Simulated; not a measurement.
# Mg2Ti4O10, PBE +U: a self-consistent calculation at fixed positions

Program: an electronic-structure code (development build), plane waves with its own PAW datasets. The cell matches entry 2002319 of the Crystallography Open Database, at 0.986 times its volume per atom.

## Input

Lengths are in Å, energies in eV and positions fractional. Keys for the starting density, mixing and convergence are left out.

```yaml
crystal:
  lattice:
    - [1.86347525, 4.84055734, 0.0]
    - [1.86347525, -4.84055734, 0.0]
    - [0.0, 0.0, -9.94185195]
  atoms:
    - { symbol: Mg, position: [0.1943, 0.8057, 0.75] }
    - { symbol: Mg, position: [0.8057, 0.1943, 0.25] }
    - { symbol: Ti, position: [0.1341, 0.8659, 0.4343] }
    - { symbol: Ti, position: [0.8659, 0.1341, 0.9343] }
    - { symbol: Ti, position: [0.8659, 0.1341, 0.5657] }
    - { symbol: Ti, position: [0.1341, 0.8659, 0.0657] }
    - { symbol: O, position: [0.7775, 0.2225, 0.75] }
    - { symbol: O, position: [0.2225, 0.7775, 0.25] }
    - { symbol: O, position: [0.0458, 0.9542, 0.886] }
    - { symbol: O, position: [0.9542, 0.0458, 0.386] }
    - { symbol: O, position: [0.9542, 0.0458, 0.114] }
    - { symbol: O, position: [0.0458, 0.9542, 0.614] }
    - { symbol: O, position: [0.313, 0.687, 0.9362] }
    - { symbol: O, position: [0.687, 0.313, 0.4362] }
    - { symbol: O, position: [0.687, 0.313, 0.0638] }
    - { symbol: O, position: [0.313, 0.687, 0.5638] }
kpoints:
  mp_grid: { grid: [5, 5, 2], shift: [0.0, 0.0, 0.5] }
magnetization:
  spin_polarized: true
scf:
  occupations: { method: fermi_dirac, width: 0.0259 }
hamiltonian:
  pseudopotentials: { kind: paw }
  xc: pbe
  hubbard:
    projectors: all-electron-ortho-atomic
    sites: [{ species: Ti, l: d, u: 6.0, j: 0.87 }]
basis:
  ecutwfc: 420
```

## Result

- Free energy: -19526.5159 eV per cell, -1220.4072 eV per atom (its zero depends on the PAW datasets)
- Energy extrapolated to zero smearing: -19526.5159 eV per cell
- Valence electrons: 128
- k-points at the start of the run: 9
- Spin: collinear, with every site's spin moment under 0.01 μB

Electrons near each atom are the smooth valence density's integral over a sphere (radii in Å: Mg 1.40, Ti 1.40, O 0.95). The spheres may overlap, only waves up to 11 Å⁻¹ are summed, and the values aren't ionic charges.

| Atom | Electrons |
|---|---|
| Mg 1 | 9.88 |
| Mg 2 | 9.88 |
| Ti 3 | 11.97 |
| Ti 4 | 11.97 |
| Ti 5 | 11.97 |
| Ti 6 | 11.97 |
| O 7 | 5.80 |
| O 8 | 5.80 |
| O 9 | 5.82 |
| O 10 | 5.82 |
| O 11 | 5.82 |
| O 12 | 5.82 |
| O 13 | 5.83 |
| O 14 | 5.83 |
| O 15 | 5.83 |
| O 16 | 5.83 |

Long-wave Fourier components of the smooth valence density, as its integral over the cell times exp(-iG·r), in electrons:

| h k l | d, Å | Re | Im |
|---|---|---|---|
| 0 0 2 | 4.971 | 15.9 | 0.00 |
| 1 -1 0 | 4.841 | -24.3 | 0.00 |
| 1 -1 1 | 4.352 | -5.56 | 0.00 |
| 1 -1 -1 | 4.352 | 5.56 | 0.00 |
| 0 1 0 | 3.478 | 39.0 | 0.00 |
| 1 0 0 | 3.478 | 39.0 | 0.00 |
| 1 -1 2 | 3.468 | 11.1 | 0.00 |
| 1 -1 -2 | 3.468 | 11.1 | 0.00 |
| 1 0 1 | 3.283 | 5.81 | 0.00 |
| 1 0 -1 | 3.283 | -5.81 | 0.00 |
| 0 1 1 | 3.283 | -5.81 | 0.00 |
| 0 1 -1 | 3.283 | 5.81 | 0.00 |
| 0 1 2 | 2.850 | 3.62 | 0.00 |
| 0 1 -2 | 2.850 | 3.62 | 0.00 |

This state isn't known to be the ground state.
